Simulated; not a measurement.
# BaGd2RhS5, r2SCAN: a self-consistent calculation at fixed positions

Program: an electronic-structure code (development build), plane waves with its own PAW datasets. The cell is a known structure type with other elements put in, then strained and with its atoms displaced. It was generated, and needn't be a real material.

## Input

Lengths are in Å, energies in eV and positions fractional. Keys for the starting density, mixing and convergence are left out.

```yaml
crystal:
  lattice:
    - [0.227328, 6.65888, -0.066726]
    - [4.316211, 0.14625, -0.121028]
    - [2.458288, 3.468722, -6.734911]
  atoms:
    - { symbol: Ba, position: [0.996474, 0.000522, 0.001653] }
    - { symbol: Gd, position: [0.703635, 0.210042, 0.590639] }
    - { symbol: Gd, position: [0.3012, 0.796683, 0.41005] }
    - { symbol: Rh, position: [0.493175, 0.500004, 0.003048] }
    - { symbol: S, position: [0.498367, 0.007474, 0.999144] }
    - { symbol: S, position: [0.112443, 0.35321, 0.295713] }
    - { symbol: S, position: [0.590666, 0.355831, 0.296837] }
    - { symbol: S, position: [0.892415, 0.6514, 0.705317] }
    - { symbol: S, position: [0.406478, 0.646777, 0.701827] }
kpoints:
  mp_grid: { grid: [3, 5, 3], shift: [0.5, 0.0, 0.0] }
magnetization:
  spin_polarized: false
scf:
  occupations: { method: fermi_dirac }
  lower_state_search: standard
hamiltonian:
  pseudopotentials: { kind: paw }
  xc: r2scan
basis:
  ecutwfc: 500
```

## Result

- Free energy: -35600.6397 eV per cell, -3955.6266 eV per atom (its zero depends on the PAW datasets)
- Energy extrapolated to zero smearing: -35600.4485 eV per cell
- Valence electrons: 93
- k-points at the start of the run: 23
- Spin: not polarised

Electrons near each atom are the smooth valence density's integral over a sphere (radii in Å: Ba 1.40, Gd 1.40, Rh 1.40, S 1.32). The spheres may overlap, only waves up to 11 Å⁻¹ are summed, and the values aren't ionic charges.

| Atom | Electrons |
|---|---|
| Ba 1 | 7.32 |
| Gd 2 | 15.95 |
| Gd 3 | 15.97 |
| Rh 4 | 16.60 |
| S 5 | 5.92 |
| S 6 | 5.49 |
| S 7 | 5.48 |
| S 8 | 5.47 |
| S 9 | 5.48 |

Long-wave Fourier components of the smooth valence density, as its integral over the cell times exp(-iG·r), in electrons:

| h k l | d, Å | Re | Im |
|---|---|---|---|
| 0 0 1 | 6.632 | -4.34 | -0.28 |
| 1 0 1 | 5.984 | -21.1 | 0.05 |
| 1 0 0 | 5.902 | -22.4 | -0.58 |
| 0 1 1 | 4.162 | -5.64 | -0.07 |
| 0 1 0 | 4.029 | -6.28 | -0.23 |
| 1 1 1 | 3.729 | -10.7 | 1.38 |
| 1 0 2 | 3.711 | 7.45 | -0.39 |
| 1 0 -1 | 3.653 | 8.40 | -0.91 |
| 1 -1 0 | 3.507 | -9.95 | 0.29 |
| 1 1 2 | 3.333 | 31.8 | -0.93 |
| 2 0 1 | 3.323 | 28.8 | 0.31 |
| 0 0 2 | 3.316 | 17.8 | -0.55 |
| 1 1 0 | 3.173 | 30.3 | 0.16 |
| 0 1 2 | 3.173 | -9.97 | 0.56 |

This state isn't known to be the ground state.
